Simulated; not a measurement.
# Ag2O6Nb2F2, PBE: a self-consistent calculation at fixed positions

Program: an electronic-structure code (development build), plane waves with its own PAW datasets. The cell is a known structure type with other elements put in, then strained and with its atoms displaced. It was generated, and needn't be a real material.

## Input

Lengths are in Å, energies in eV and positions fractional. Keys for the starting density, mixing and convergence are left out.

```yaml
crystal:
  lattice:
    - [3.806549, 5.896307, 0.032355]
    - [-3.938449, 5.960673, 0.027723]
    - [0.333504, 0.469856, 3.887181]
  atoms:
    - { symbol: Ag, position: [0.65229, 0.81227, 0.310555] }
    - { symbol: Ag, position: [0.342521, 0.199275, 0.700305] }
    - { symbol: O, position: [0.316653, 0.485787, 0.739526] }
    - { symbol: O, position: [0.69166, 0.520097, 0.301538] }
    - { symbol: O, position: [0.415688, 0.8737, 0.645134] }
    - { symbol: O, position: [0.599086, 0.125413, 0.308371] }
    - { symbol: Nb, position: [0.155256, 0.77307, 0.772904] }
    - { symbol: Nb, position: [0.845963, 0.216648, 0.234016] }
    - { symbol: O, position: [0.075743, 0.843501, 0.251299] }
    - { symbol: O, position: [0.915553, 0.158222, 0.712937] }
    - { symbol: F, position: [0.853547, 0.763975, 0.825892] }
    - { symbol: F, position: [0.152151, 0.242878, 0.179602] }
kpoints:
  mp_grid: { grid: [3, 3, 5], shift: [0.5, 0.0, 0.5] }
magnetization:
  spin_polarized: false
scf:
  occupations: { method: fermi_dirac }
  lower_state_search: "off"
hamiltonian:
  pseudopotentials: { kind: paw }
  xc: pbe
basis:
  ecutwfc: 420
```

## Result

- Free energy: -29306.1119 eV per cell, -2442.1760 eV per atom (its zero depends on the PAW datasets)
- Energy extrapolated to zero smearing: -29306.0242 eV per cell
- Valence electrons: 114
- k-points at the start of the run: 23
- Spin: not polarised

Electrons near each atom are the smooth valence density's integral over a sphere (radii in Å: Ag 1.40, O 0.95, Nb 1.40, F 0.96). The spheres may overlap, only waves up to 11 Å⁻¹ are summed, and the values aren't ionic charges.

| Atom | Electrons |
|---|---|
| Ag 1 | 18.41 |
| Ag 2 | 18.18 |
| O 3 | 5.62 |
| O 4 | 5.57 |
| O 5 | 5.63 |
| O 6 | 5.60 |
| Nb 7 | 11.50 |
| Nb 8 | 11.35 |
| O 9 | 5.70 |
| O 10 | 5.69 |
| F 11 | 6.69 |
| F 12 | 6.69 |

Long-wave Fourier components of the smooth valence density, as its integral over the cell times exp(-iG·r), in electrons:

| h k l | d, Å | Re | Im |
|---|---|---|---|
| 0 1 0 | 6.542 | 19.4 | -0.19 |
| 1 0 0 | 6.363 | -3.21 | 0.32 |
| 1 1 0 | 5.881 | -12.8 | 1.74 |
| 0 0 1 | 3.885 | -10.6 | -0.35 |
| 1 -1 0 | 3.857 | 11.0 | 1.79 |
| 1 0 1 | 3.544 | 47.4 | -2.09 |
| 1 2 0 | 3.538 | -10.4 | 0.45 |
| 2 1 0 | 3.453 | 35.5 | 1.21 |
| 1 1 1 | 3.447 | -9.15 | 3.48 |
| 0 1 -1 | 3.346 | -6.71 | 1.58 |
| 0 1 1 | 3.334 | -2.48 | -2.10 |
| 0 2 0 | 3.271 | -39.3 | 0.71 |
| 2 0 0 | 3.181 | -15.9 | 0.15 |
| 1 0 -1 | 3.126 | -19.2 | -1.90 |

This state isn't known to be the ground state.
